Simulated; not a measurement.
# Rh2Si2Lu, a composed functional: a self-consistent calculation at fixed positions

Program: an electronic-structure code (development build), plane waves with its own PAW datasets. The cell is a known structure type with other elements put in, at an estimated volume. It was generated, and needn't be a real material.

## Input

Lengths are in Å, energies in eV and positions fractional. Keys for the starting density, mixing and convergence are left out.

```yaml
crystal:
  lattice:
    - [0.0, 4.1026679, 0.0]
    - [4.1026679, 0.0, 0.0]
    - [2.05133395, 2.05133395, -4.94146195]
  atoms:
    - { symbol: Rh, position: [0.75, 0.25, 0.5] }
    - { symbol: Rh, position: [0.25, 0.75, 0.5] }
    - { symbol: Si, position: [0.375, 0.375, 0.25] }
    - { symbol: Si, position: [0.625, 0.625, 0.75] }
    - { symbol: Lu, position: [0.0, 0.0, 0.0] }
kpoints:
  mp_grid: { grid: [5, 5, 4], shift: [0.0, 0.0, 0.5] }
magnetization:
  spin_polarized: false
scf:
  occupations: { method: fermi_dirac }
  lower_state_search: "off"
hamiltonian:
  pseudopotentials: { kind: paw }
  xc: { exchange: pbe, correlation: lyp }
basis:
  ecutwfc: 420
```

## Result

- Free energy: -28799.2302 eV per cell, -5759.8460 eV per atom (its zero depends on the PAW datasets)
- Energy extrapolated to zero smearing: -28799.1935 eV per cell
- Valence electrons: 67
- k-points at the start of the run: 30
- Spin: not polarised

Electrons near each atom are the smooth valence density's integral over a sphere (radii in Å: Rh 1.40, Si 1.40, Lu 1.40). The spheres may overlap, only waves up to 11 Å⁻¹ are summed, and the values aren't ionic charges.

| Atom | Electrons |
|---|---|
| Rh 1 | 16.59 |
| Rh 2 | 16.59 |
| Si 3 | 3.88 |
| Si 4 | 3.88 |
| Lu 5 | 22.80 |

Long-wave Fourier components of the smooth valence density, as its integral over the cell times exp(-iG·r), in electrons:

| h k l | d, Å | Re | Im |
|---|---|---|---|
| 0 0 1 | 4.941 | -7.18 | 0.00 |
| 0 1 0 | 3.789 | 16.7 | 0.00 |
| 0 1 1 | 3.789 | 16.7 | 0.00 |
| 1 0 0 | 3.789 | 16.7 | 0.00 |
| 1 0 1 | 3.789 | 16.7 | 0.00 |
| 1 1 1 | 2.901 | -2.11 | 0.00 |
| 1 -1 0 | 2.901 | -2.11 | 0.00 |
| 0 1 2 | 2.569 | 16.4 | 0.00 |
| 0 1 -1 | 2.569 | 16.4 | 0.00 |
| 1 0 2 | 2.569 | 16.4 | 0.00 |
| 1 0 -1 | 2.569 | 16.4 | 0.00 |
| 1 1 0 | 2.502 | 33.2 | 0.00 |
| 1 1 2 | 2.502 | 33.2 | 0.00 |
| 1 -1 1 | 2.502 | 33.2 | 0.00 |

This state isn't known to be the ground state.
